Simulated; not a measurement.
# Ti2As4Te2Cu2Hf2, a composed functional: a self-consistent calculation at fixed positions

Program: an electronic-structure code (development build), plane waves with its own PAW datasets. The cell is a stack of two films. It was generated, and needn't be a real material.

## Input

Lengths are in Å, energies in eV and positions fractional. Keys for the starting density, mixing and convergence are left out.

```yaml
crystal:
  lattice:
    - [6.788752, 0.015301, 0.018096]
    - [0.442958, -3.628893, 0.019434]
    - [0.031908, -0.058826, 11.830345]
  atoms:
    - { symbol: Ti, position: [0.483572, 0.827333, 0.270794] }
    - { symbol: Ti, position: [0.894245, 0.604186, 0.156554] }
    - { symbol: As, position: [0.747065, 0.106114, 0.299549] }
    - { symbol: As, position: [0.676207, 0.295685, 0.080837] }
    - { symbol: Te, position: [0.234391, 0.47837, 0.298956] }
    - { symbol: Te, position: [0.196797, 0.005701, 0.071078] }
    - { symbol: As, position: [0.178563, 0.809448, 0.639567] }
    - { symbol: As, position: [0.175076, 0.193938, 0.865565] }
    - { symbol: Cu, position: [0.552156, 0.757298, 0.61951] }
    - { symbol: Cu, position: [0.575652, 0.22323, 0.90125] }
    - { symbol: Hf, position: [0.934775, 0.165472, 0.523728] }
    - { symbol: Hf, position: [0.928857, 0.768627, 0.802254] }
kpoints:
  mp_grid: { grid: [3, 5, 2], shift: [0.0, 0.5, 0.5] }
magnetization:
  spin_polarized: false
scf:
  occupations: { method: fermi_dirac, width: 0.0371 }
  lower_state_search: "off"
hamiltonian:
  pseudopotentials: { kind: paw }
  xc: { exchange: r2scan, correlation: pbesol }
basis:
  ecutwfc: 500
```

## Result

- Free energy: -83263.6724 eV per cell, -6938.6394 eV per atom (its zero depends on the PAW datasets)
- Energy extrapolated to zero smearing: -83263.6571 eV per cell
- Valence electrons: 206
- k-points at the start of the run: 15
- Spin: not polarised

Electrons near each atom are the smooth valence density's integral over a sphere (radii in Å: Ti 1.40, As 1.40, Te 1.40, Cu 1.40, Hf 1.40). The spheres may overlap, only waves up to 11 Å⁻¹ are summed, and the values aren't ionic charges.

| Atom | Electrons |
|---|---|
| Ti 1 | 11.30 |
| Ti 2 | 11.11 |
| As 3 | 14.46 |
| As 4 | 14.42 |
| Te 5 | 14.45 |
| Te 6 | 14.21 |
| As 7 | 14.33 |
| As 8 | 14.32 |
| Cu 9 | 18.09 |
| Cu 10 | 18.33 |
| Hf 11 | 23.70 |
| Hf 12 | 23.86 |

Long-wave Fourier components of the smooth valence density, as its integral over the cell times exp(-iG·r), in electrons:

| h k l | d, Å | Re | Im |
|---|---|---|---|
| 0 0 1 | 11.830 | 7.47 | 10.0 |
| 1 0 0 | 6.740 | 19.6 | 12.9 |
| 0 0 2 | 5.915 | -13.7 | -6.77 |
| 1 0 1 | 5.867 | -6.88 | 13.4 |
| 1 0 -1 | 5.846 | -13.1 | -15.6 |
| 1 0 2 | 4.455 | 1.56 | 5.12 |
| 1 0 -2 | 4.437 | -0.11 | 3.29 |
| 0 0 3 | 3.943 | -12.1 | 35.5 |
| 0 1 0 | 3.630 | 26.4 | -4.50 |
| 0 1 1 | 3.480 | -23.2 | -8.64 |
| 0 1 -1 | 3.460 | 15.0 | -32.2 |
| 1 0 3 | 3.410 | -40.1 | -46.7 |
| 1 0 -3 | 3.397 | -45.3 | 8.32 |
| 2 0 0 | 3.370 | 6.05 | -19.4 |

This state isn't known to be the ground state.
